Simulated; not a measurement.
# Ru2B2Eu2, PBE: a self-consistent calculation at fixed positions

Program: an electronic-structure code (development build), plane waves with its own PAW datasets. The cell is a known structure type with other elements put in, then strained and with its atoms displaced. It was generated, and needn't be a real material.

## Input

Lengths are in Å, energies in eV and positions fractional. Keys for the starting density, mixing and convergence are left out.

```yaml
crystal:
  lattice:
    - [2.002531, 3.333337, -0.026993]
    - [-2.147476, 3.417021, 0.004809]
    - [-0.063692, -0.025652, 8.118299]
  atoms:
    - { symbol: Ru, position: [0.329843, 0.312533, 0.254544] }
    - { symbol: Ru, position: [0.727075, 0.666403, 0.755785] }
    - { symbol: B, position: [0.257968, 0.359411, 0.755627] }
    - { symbol: B, position: [0.664284, 0.674677, 0.24876] }
    - { symbol: Eu, position: [0.93838, 0.04038, 0.993889] }
    - { symbol: Eu, position: [0.03021, 0.974919, 0.49113] }
kpoints:
  mp_grid: { grid: [5, 5, 3], shift: [0.5, 0.5, 0.0] }
magnetization:
  spin_polarized: false
scf:
  occupations: { method: fermi_dirac }
  lower_state_search: "off"
hamiltonian:
  pseudopotentials: { kind: paw }
  xc: pbe
basis:
  ecutwfc: 420
```

## Result

- Free energy: -29589.3219 eV per cell, -4931.5536 eV per atom (its zero depends on the PAW datasets)
- Energy extrapolated to zero smearing: -29588.5264 eV per cell
- Valence electrons: 72
- k-points at the start of the run: 38
- Spin: not polarised

Electrons near each atom are the smooth valence density's integral over a sphere (radii in Å: Ru 1.40, B 1.15, Eu 1.40). The spheres may overlap, only waves up to 11 Å⁻¹ are summed, and the values aren't ionic charges.

| Atom | Electrons |
|---|---|
| Ru 1 | 15.12 |
| Ru 2 | 15.33 |
| B 3 | 2.84 |
| B 4 | 2.51 |
| Eu 5 | 14.78 |
| Eu 6 | 14.75 |

Long-wave Fourier components of the smooth valence density, as its integral over the cell times exp(-iG·r), in electrons:

| h k l | d, Å | Re | Im |
|---|---|---|---|
| 0 0 1 | 8.117 | 0.25 | -0.28 |
| 0 0 2 | 4.059 | -4.01 | 3.97 |
| 0 1 0 | 3.600 | 9.94 | -1.54 |
| 1 0 0 | 3.469 | 13.1 | 3.11 |
| 1 1 0 | 3.373 | 3.93 | 2.54 |
| 0 1 1 | 3.303 | -16.3 | -5.45 |
| 0 1 -1 | 3.279 | 15.6 | -1.89 |
| 1 0 -1 | 3.209 | 16.2 | 2.28 |
| 1 0 1 | 3.171 | -17.0 | 10.4 |
| 1 1 -1 | 3.122 | -12.0 | 3.34 |
| 1 1 1 | 3.107 | 11.5 | -0.90 |
| 0 1 2 | 2.707 | 25.8 | 0.65 |
| 0 0 3 | 2.706 | -0.29 | -0.46 |
| 0 1 -2 | 2.680 | 25.5 | -1.46 |

This state isn't known to be the ground state.
